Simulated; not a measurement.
# Br16Pa4, r2SCAN: a self-consistent calculation at fixed positions

Program: an electronic-structure code (development build), plane waves with its own PAW datasets. The cell is disordered. It was generated, and needn't be a real material.

## Input

Lengths are in Å, energies in eV and positions fractional. Keys for the starting density, mixing and convergence are left out.

```yaml
crystal:
  lattice:
    - [9.193892, -0.766799, 0.171207]
    - [1.070364, 9.201245, 1.206975]
    - [-2.232651, 1.942489, 8.292586]
  atoms:
    - { symbol: Br, position: [0.191322, 0.132838, 0.449575] }
    - { symbol: Br, position: [0.340187, 0.853625, 0.259776] }
    - { symbol: Br, position: [0.682929, 0.997212, 0.571588] }
    - { symbol: Br, position: [0.304023, 0.820426, 0.691829] }
    - { symbol: Br, position: [0.506199, 0.812667, 0.020706] }
    - { symbol: Br, position: [0.051937, 0.659736, 0.79464] }
    - { symbol: Br, position: [0.463305, 0.574987, 0.617961] }
    - { symbol: Br, position: [0.949523, 0.863819, 0.439771] }
    - { symbol: Br, position: [0.728559, 0.675105, 0.790597] }
    - { symbol: Br, position: [0.636961, 0.229696, 0.013576] }
    - { symbol: Br, position: [0.356203, 0.269489, 0.727859] }
    - { symbol: Br, position: [0.531852, 0.337214, 0.473768] }
    - { symbol: Br, position: [0.906636, 0.406359, 0.06282] }
    - { symbol: Br, position: [0.645402, 0.487615, 0.177894] }
    - { symbol: Br, position: [0.852785, 0.194125, 0.361893] }
    - { symbol: Br, position: [0.205032, 0.005988, 0.8853] }
    - { symbol: Pa, position: [0.910945, 0.33608, 0.699041] }
    - { symbol: Pa, position: [0.868157, 0.923744, 0.005684] }
    - { symbol: Pa, position: [0.122168, 0.548322, 0.35879] }
    - { symbol: Pa, position: [0.295177, 0.335108, 0.085886] }
kpoints:
  mp_grid: { grid: [2, 2, 3], shift: [0.5, 0.0, 0.5] }
magnetization:
  spin_polarized: false
scf:
  occupations: { method: fermi_dirac }
  lower_state_search: "off"
hamiltonian:
  pseudopotentials: { kind: paw }
  xc: r2scan
basis:
  ecutwfc: 500
```

## Result

- Free energy: -99311.2766 eV per cell, -4965.5638 eV per atom (its zero depends on the PAW datasets)
- Energy extrapolated to zero smearing: -99310.5881 eV per cell
- Valence electrons: 164
- k-points at the start of the run: 6
- Spin: not polarised

Electrons near each atom are the smooth valence density's integral over a sphere (radii in Å: Br 1.40, Pa 1.40). The spheres may overlap, only waves up to 11 Å⁻¹ are summed, and the values aren't ionic charges.

| Atom | Electrons |
|---|---|
| Br 1 | 5.96 |
| Br 2 | 5.96 |
| Br 3 | 5.92 |
| Br 4 | 5.92 |
| Br 5 | 5.94 |
| Br 6 | 5.98 |
| Br 7 | 5.94 |
| Br 8 | 5.98 |
| Br 9 | 5.97 |
| Br 10 | 6.04 |
| Br 11 | 5.98 |
| Br 12 | 6.00 |
| Br 13 | 6.01 |
| Br 14 | 5.98 |
| Br 15 | 5.96 |
| Br 16 | 5.96 |
| Pa 17 | 9.44 |
| Pa 18 | 9.40 |
| Pa 19 | 9.42 |
| Pa 20 | 9.42 |

Long-wave Fourier components of the smooth valence density, as its integral over the cell times exp(-iG·r), in electrons:

| h k l | d, Å | Re | Im |
|---|---|---|---|
| 1 0 0 | 8.858 | 7.20 | -2.18 |
| 0 1 0 | 8.814 | -6.45 | -7.95 |
| 0 0 1 | 8.041 | 2.91 | 5.35 |
| 0 1 1 | 7.248 | -3.16 | 5.43 |
| 1 0 -1 | 7.001 | 0.22 | 6.81 |
| 1 1 0 | 6.672 | 3.98 | 2.68 |
| 1 -1 -1 | 6.072 | 1.93 | -5.46 |
| 1 -1 0 | 5.895 | -0.78 | 0.30 |
| 1 0 1 | 5.269 | -5.01 | 6.07 |
| 1 1 1 | 5.239 | -2.13 | -8.33 |
| 0 1 -1 | 5.154 | 7.31 | -1.00 |
| 1 1 -1 | 5.037 | -14.9 | 0.94 |
| 0 2 1 | 4.548 | 3.55 | 4.70 |
| 2 0 -1 | 4.436 | -0.50 | 4.66 |

This state isn't known to be the ground state.
